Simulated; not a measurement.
# MgCNi3, r2SCAN: a self-consistent calculation at fixed positions

Program: an electronic-structure code (development build), plane waves with its own PAW datasets. The cell is a slab in vacuum. It was generated, and needn't be a real material.

## Input

Lengths are in Å, energies in eV and positions fractional. Keys for the starting density, mixing and convergence are left out.

```yaml
crystal:
  lattice:
    - [3.9003, 0.0, 0.0]
    - [0.114515, 3.865303, 0.0]
    - [0.0, 0.0, 19.16452892]
  atoms:
    - { symbol: Mg, position: [0.036574, 0.991595, 0.45157696], spin: 0.0 }
    - { symbol: C, position: [0.473897, 0.504612, 0.55647227], spin: 0.0 }
    - { symbol: Ni, position: [0.503528, 0.00869, 0.53856798], spin: 2.0 }
    - { symbol: Ni, position: [0.534806, 0.493111, 0.44352773], spin: 2.0 }
    - { symbol: Ni, position: [0.015956, 0.522533, 0.54625662], spin: 2.0 }
kpoints:
  mp_grid: { grid: [5, 5, 1], shift: [0.0, 0.0, 0.0] }
magnetization:
  spin_polarized: true
scf:
  occupations: { method: fermi_dirac, width: 0.1206 }
hamiltonian:
  pseudopotentials: { kind: paw }
  xc: r2scan
efield:
  axis: 3
  dipole_correction: true
basis:
  ecutwfc: 500
```

## Result

- Free energy: -19710.4270 eV per cell, -3942.0854 eV per atom (its zero depends on the PAW datasets)
- Energy extrapolated to zero smearing: -19710.3512 eV per cell
- Valence electrons: 68
- k-points at the start of the run: 13
- Spin: collinear
- Total spin moment of the cell: about 0.0 μB

Electrons near each atom are the smooth valence density's integral over a sphere (radii in Å: Mg 1.40, C 1.06, Ni 1.38). The spheres may overlap, only waves up to 11 Å⁻¹ are summed, and the values aren't ionic charges. The spin moments are the program's own, from other spheres that don't overlap.

| Atom | Electrons | Spin moment, μB |
|---|---|---|
| Mg 1 | 9.04 | 0.00 |
| C 2 | 3.77 | 0.00 |
| Ni 3 | 17.87 | -0.01 |
| Ni 4 | 17.41 | 0.03 |
| Ni 5 | 17.88 | -0.01 |

Long-wave Fourier components of the smooth valence density, as its integral over the cell times exp(-iG·r), in electrons:

| h k l | d, Å | Re | Im |
|---|---|---|---|
| 0 0 1 | 19.165 | -64.3 | 1.64 |
| 0 0 2 | 9.582 | 53.9 | -3.39 |
| 0 0 3 | 6.388 | -38.7 | 5.27 |
| 0 0 4 | 4.791 | 21.3 | -7.19 |
| 1 0 0 | 3.899 | -10.0 | -0.19 |
| 0 1 0 | 3.865 | -9.93 | 1.15 |
| 0 0 5 | 3.833 | -4.05 | 9.01 |
| 1 0 1 | 3.820 | 10.5 | 2.74 |
| 1 0 -1 | 3.820 | 8.26 | -2.30 |
| 0 1 1 | 3.789 | 8.38 | 0.15 |
| 0 1 -1 | 3.789 | 9.45 | -2.33 |
| 1 0 2 | 3.611 | -9.65 | -4.86 |
| 1 0 -2 | 3.611 | -5.54 | 4.24 |
| 0 1 2 | 3.585 | -5.09 | -1.38 |

This state isn't known to be the ground state.
